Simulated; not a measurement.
# Be2Cu2, PBE: a self-consistent calculation at fixed positions

Program: an electronic-structure code (development build), plane waves with its own PAW datasets. The cell is strained, with displaced atoms. It was generated, and needn't be a real material.

## Input

Lengths are in Å, energies in eV and positions fractional. Keys for the starting density, mixing and convergence are left out.

```yaml
crystal:
  lattice:
    - [2.645524, -0.048437, -2.638639]
    - [-0.016846, 2.712861, 0.031591]
    - [2.768274, 0.014745, 2.76139]
  atoms:
    - { symbol: Be, position: [0.993482, 0.011499, 0.034161] }
    - { symbol: Be, position: [0.51689, 0.99269, 0.521723] }
    - { symbol: Cu, position: [0.018321, 0.472634, 0.52319] }
    - { symbol: Cu, position: [0.485741, 0.506253, 0.999847] }
kpoints:
  mp_grid: { grid: [5, 7, 5], shift: [0.0, 0.0, 0.0] }
magnetization:
  spin_polarized: false
scf:
  occupations: { method: cold, width: 0.0876 }
  lower_state_search: "off"
hamiltonian:
  pseudopotentials: { kind: paw }
  xc: pbe
basis:
  ecutwfc: 420
```

## Result

- Free energy: -13436.1762 eV per cell, -3359.0440 eV per atom (its zero depends on the PAW datasets)
- Energy extrapolated to zero smearing: -13436.1758 eV per cell
- Valence electrons: 42
- k-points at the start of the run: 88
- Spin: not polarised

Electrons near each atom are the smooth valence density's integral over a sphere (radii in Å: Be 1.31, Cu 1.40). The spheres may overlap, only waves up to 11 Å⁻¹ are summed, and the values aren't ionic charges.

| Atom | Electrons |
|---|---|
| Be 1 | 2.16 |
| Be 2 | 2.16 |
| Cu 3 | 18.98 |
| Cu 4 | 18.98 |

Long-wave Fourier components of the smooth valence density, as the integral over the cell of the density times exp(-iG·r), in electrons:

| h k l | d, Å | Re | Im |
|---|---|---|---|
| 0 0 1 | 3.910 | 0.15 | 2.28 |
| 1 0 0 | 3.736 | -0.04 | -3.11 |
| 0 1 0 | 2.712 | -26.6 | -1.85 |
| 1 0 1 | 2.705 | -26.3 | 2.11 |
| 1 0 -1 | 2.697 | -26.7 | -1.51 |
| 0 1 1 | 2.236 | -0.01 | 0.77 |
| 1 -1 0 | 2.222 | 0.40 | 5.10 |
| 0 1 -1 | 2.220 | -0.60 | 4.31 |
| 1 1 0 | 2.168 | 0.01 | -0.09 |
| 0 0 2 | 1.955 | 21.8 | -3.19 |
| 1 -1 -1 | 1.936 | 21.8 | -0.14 |
| 1 -1 1 | 1.928 | 20.9 | -3.18 |
| 1 1 1 | 1.903 | 21.6 | -0.41 |
| 1 1 -1 | 1.890 | 21.3 | 2.70 |

This state isn't known to be the ground state.
